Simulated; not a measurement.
# F12Ag2Pd2, PBE: a self-consistent calculation at fixed positions

Program: an electronic-structure code (development build), plane waves with its own PAW datasets. The cell is strained, with displaced atoms. It was generated, and needn't be a real material.

## Input

Lengths are in Å, energies in eV and positions fractional. Keys for the starting density, mixing and convergence are left out.

```yaml
crystal:
  lattice:
    - [2.306042, 4.228583, 0.006629]
    - [-4.867527, 0.035633, -0.096463]
    - [-2.002004, -1.314236, 9.36355]
  atoms:
    - { symbol: F, position: [0.359047, 0.95134, 0.139696] }
    - { symbol: F, position: [0.656895, 0.069533, 0.858863] }
    - { symbol: F, position: [0.03924, 0.500639, 0.356944] }
    - { symbol: F, position: [0.974989, 0.524913, 0.641187] }
    - { symbol: Ag, position: [0.487039, 0.486516, 0.507745] }
    - { symbol: F, position: [0.77085, 0.888249, 0.371762] }
    - { symbol: F, position: [0.24068, 0.128045, 0.640552] }
    - { symbol: Ag, position: [0.011269, 0.99708, 0.013154] }
    - { symbol: F, position: [0.427555, 0.179653, 0.375005] }
    - { symbol: F, position: [0.587448, 0.825437, 0.637017] }
    - { symbol: F, position: [0.991441, 0.264428, 0.126849] }
    - { symbol: F, position: [0.033818, 0.74732, 0.867516] }
    - { symbol: F, position: [0.659124, 0.552046, 0.140954] }
    - { symbol: F, position: [0.354698, 0.453733, 0.872383] }
    - { symbol: Pd, position: [0.691024, 0.227761, 0.25057] }
    - { symbol: Pd, position: [0.306697, 0.779145, 0.753766] }
kpoints:
  mp_grid: { grid: [4, 4, 2], shift: [0.5, 0.5, 0.0] }
magnetization:
  spin_polarized: false
scf:
  occupations: { method: fermi_dirac }
  lower_state_search: "off"
hamiltonian:
  pseudopotentials: { kind: paw }
  xc: pbe
basis:
  ecutwfc: 420
```

## Result

- Free energy: -38810.8712 eV per cell, -2425.6795 eV per atom (its zero depends on the PAW datasets)
- Energy extrapolated to zero smearing: -38810.7391 eV per cell
- Valence electrons: 158
- k-points at the start of the run: 16
- Spin: not polarised

Electrons near each atom are the smooth valence density's integral over a sphere (radii in Å: F 0.96, Ag 1.40, Pd 1.40). The spheres may overlap, only waves up to 11 Å⁻¹ are summed, and the values aren't ionic charges.

| Atom | Electrons |
|---|---|
| F 1 | 6.82 |
| F 2 | 6.74 |
| F 3 | 6.74 |
| F 4 | 6.78 |
| Ag 5 | 18.13 |
| F 6 | 6.67 |
| F 7 | 6.71 |
| Ag 8 | 18.36 |
| F 9 | 6.75 |
| F 10 | 6.74 |
| F 11 | 6.73 |
| F 12 | 6.76 |
| F 13 | 6.77 |
| F 14 | 6.71 |
| Pd 15 | 18.77 |
| Pd 16 | 18.89 |

Long-wave Fourier components of the smooth valence density, as its integral over the cell times exp(-iG·r), in electrons:

| h k l | d, Å | Re | Im |
|---|---|---|---|
| 0 0 1 | 9.389 | 0.48 | -0.12 |
| 0 0 2 | 4.694 | -7.75 | -3.00 |
| 0 1 0 | 4.271 | 5.60 | -1.18 |
| 1 0 0 | 4.198 | -9.48 | -2.67 |
| 1 -1 -1 | 4.074 | 6.63 | -0.20 |
| 1 0 -1 | 4.065 | -2.10 | 0.89 |
| 0 1 1 | 4.040 | -5.29 | 0.41 |
| 1 -1 0 | 4.037 | -1.93 | -2.68 |
| 0 1 -1 | 3.751 | 56.1 | 1.68 |
| 1 0 1 | 3.636 | 53.5 | -2.62 |
| 1 -1 -2 | 3.496 | 55.1 | 5.22 |
| 1 -1 1 | 3.427 | -7.99 | -1.16 |
| 1 0 -2 | 3.390 | 9.84 | -0.99 |
| 0 1 2 | 3.325 | -4.78 | -2.13 |

This state isn't known to be the ground state.
